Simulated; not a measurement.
# Zn2Br4, a composed functional: a self-consistent calculation at fixed positions

Program: an electronic-structure code (development build), plane waves with its own PAW datasets. The cell is strained, with displaced atoms. It was generated, and needn't be a real material.

## Input

Lengths are in Å, energies in eV and positions fractional. Keys for the starting density, mixing and convergence are left out.

```yaml
crystal:
  lattice:
    - [5.773083, 3.391103, -0.035958]
    - [-1.951931, 3.438856, 0.075807]
    - [-0.075218, -2.19658, 5.96389]
  atoms:
    - { symbol: Zn, position: [0.993345, 0.018952, 0.023315] }
    - { symbol: Zn, position: [0.472975, 0.564397, 0.003883] }
    - { symbol: Br, position: [0.133102, 0.390739, 0.767099] }
    - { symbol: Br, position: [0.611334, 0.854592, 0.774571] }
    - { symbol: Br, position: [0.403647, 0.145011, 0.269374] }
    - { symbol: Br, position: [0.868098, 0.662044, 0.2405] }
kpoints:
  mp_grid: { grid: [3, 5, 3], shift: [0.5, 0.0, 0.5] }
magnetization:
  spin_polarized: false
scf:
  occupations: { method: gaussian, width: 0.2098 }
  lower_state_search: "off"
hamiltonian:
  pseudopotentials: { kind: paw }
  xc: { exchange: r2scan, correlation: pbe }
basis:
  ecutwfc: 500
```

## Result

- Free energy: -17825.5222 eV per cell, -2970.9204 eV per atom (its zero depends on the PAW datasets)
- Energy extrapolated to zero smearing: -17825.5222 eV per cell
- Valence electrons: 52
- k-points at the start of the run: 23
- Spin: not polarised

Electrons near each atom are the smooth valence density's integral over a sphere (radii in Å: Zn 1.40, Br 1.40). The spheres may overlap, only waves up to 11 Å⁻¹ are summed, and the values aren't ionic charges.

| Atom | Electrons |
|---|---|
| Zn 1 | 10.82 |
| Zn 2 | 11.06 |
| Br 3 | 6.12 |
| Br 4 | 6.16 |
| Br 5 | 6.11 |
| Br 6 | 6.14 |

Long-wave Fourier components of the smooth valence density, as its integral over the cell times exp(-iG·r), in electrons:

| h k l | d, Å | Re | Im |
|---|---|---|---|
| 1 0 0 | 6.568 | -1.32 | -0.97 |
| 0 0 1 | 5.992 | 22.2 | -1.85 |
| 1 0 -1 | 4.928 | -0.88 | 0.38 |
| 1 0 1 | 4.053 | 1.56 | -1.59 |
| 0 1 0 | 3.797 | 0.38 | 3.50 |
| 0 1 -1 | 3.709 | 0.62 | 5.48 |
| 1 1 -1 | 3.348 | 14.7 | -1.30 |
| 1 -1 0 | 3.346 | 16.8 | 6.31 |
| 2 0 0 | 3.284 | 18.0 | 3.48 |
| 1 1 0 | 3.232 | 4.25 | -1.30 |
| 2 0 -1 | 3.148 | 4.08 | 4.68 |
| 1 -1 1 | 3.124 | 3.75 | 4.96 |
| 0 0 2 | 2.996 | 5.35 | -1.01 |
| 1 0 -2 | 2.950 | -0.24 | 1.78 |

This state isn't known to be the ground state.
